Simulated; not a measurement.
# CoO3Ca2, PBE: a self-consistent calculation at fixed positions

Program: an electronic-structure code (development build), plane waves with its own PAW datasets. The cell is strained, with displaced atoms. It was generated, and needn't be a real material.

## Input

Lengths are in Å, energies in eV and positions fractional. Keys for the starting density, mixing and convergence are left out.

```yaml
crystal:
  lattice:
    - [2.309417, 2.26733, -0.025712]
    - [2.382863, -2.345218, -0.008887]
    - [1.567221, 0.014883, -10.49556]
  atoms:
    - { symbol: Co, position: [0.680951, 0.717381, 0.497551] }
    - { symbol: O, position: [0.161176, 0.171322, 0.503945] }
    - { symbol: O, position: [0.885995, 0.844198, 0.327607] }
    - { symbol: Ca, position: [0.344366, 0.218688, 0.267997] }
    - { symbol: Ca, position: [0.193356, 0.230117, 0.707832] }
    - { symbol: O, position: [0.695818, 0.646071, 0.660942] }
kpoints:
  mp_grid: { grid: [6, 5, 2], shift: [0.0, 0.5, 0.0] }
magnetization:
  spin_polarized: false
scf:
  occupations: { method: fermi_dirac }
  lower_state_search: "off"
hamiltonian:
  pseudopotentials: { kind: paw }
  xc: pbe
basis:
  ecutwfc: 420
```

## Result

- Free energy: -10463.8599 eV per cell, -1743.9766 eV per atom (its zero depends on the PAW datasets)
- Energy extrapolated to zero smearing: -10463.7591 eV per cell
- Valence electrons: 55
- k-points at the start of the run: 32
- Spin: not polarised

Electrons near each atom are the smooth valence density's integral over a sphere (radii in Å: Co 1.39, O 0.95, Ca 1.40). The spheres may overlap, only waves up to 11 Å⁻¹ are summed, and the values aren't ionic charges.

| Atom | Electrons |
|---|---|
| Co 1 | 17.21 |
| O 2 | 5.53 |
| O 3 | 5.73 |
| Ca 4 | 8.85 |
| Ca 5 | 8.82 |
| O 6 | 5.78 |

Long-wave Fourier components of the smooth valence density, as its integral over the cell times exp(-iG·r), in electrons:

| h k l | d, Å | Re | Im |
|---|---|---|---|
| 0 0 1 | 10.483 | -31.9 | -0.59 |
| 0 0 2 | 5.242 | 0.59 | -2.44 |
| 0 0 3 | 3.494 | -1.39 | 2.41 |
| 0 1 0 | 3.324 | 1.32 | 4.38 |
| 0 1 1 | 3.270 | 0.85 | -15.3 |
| 1 0 0 | 3.215 | -2.22 | 4.77 |
| 1 0 1 | 3.176 | 1.70 | -8.54 |
| 0 1 -1 | 3.076 | -0.11 | -4.82 |
| 1 0 -1 | 2.981 | 2.18 | -9.98 |
| 0 1 2 | 2.952 | -4.32 | 18.9 |
| 1 0 2 | 2.890 | -3.49 | 14.9 |
| 0 1 -2 | 2.682 | -0.32 | 9.86 |
| 0 0 4 | 2.621 | 18.8 | 1.98 |
| 1 0 -2 | 2.612 | -2.01 | 9.97 |

This state isn't known to be the ground state.
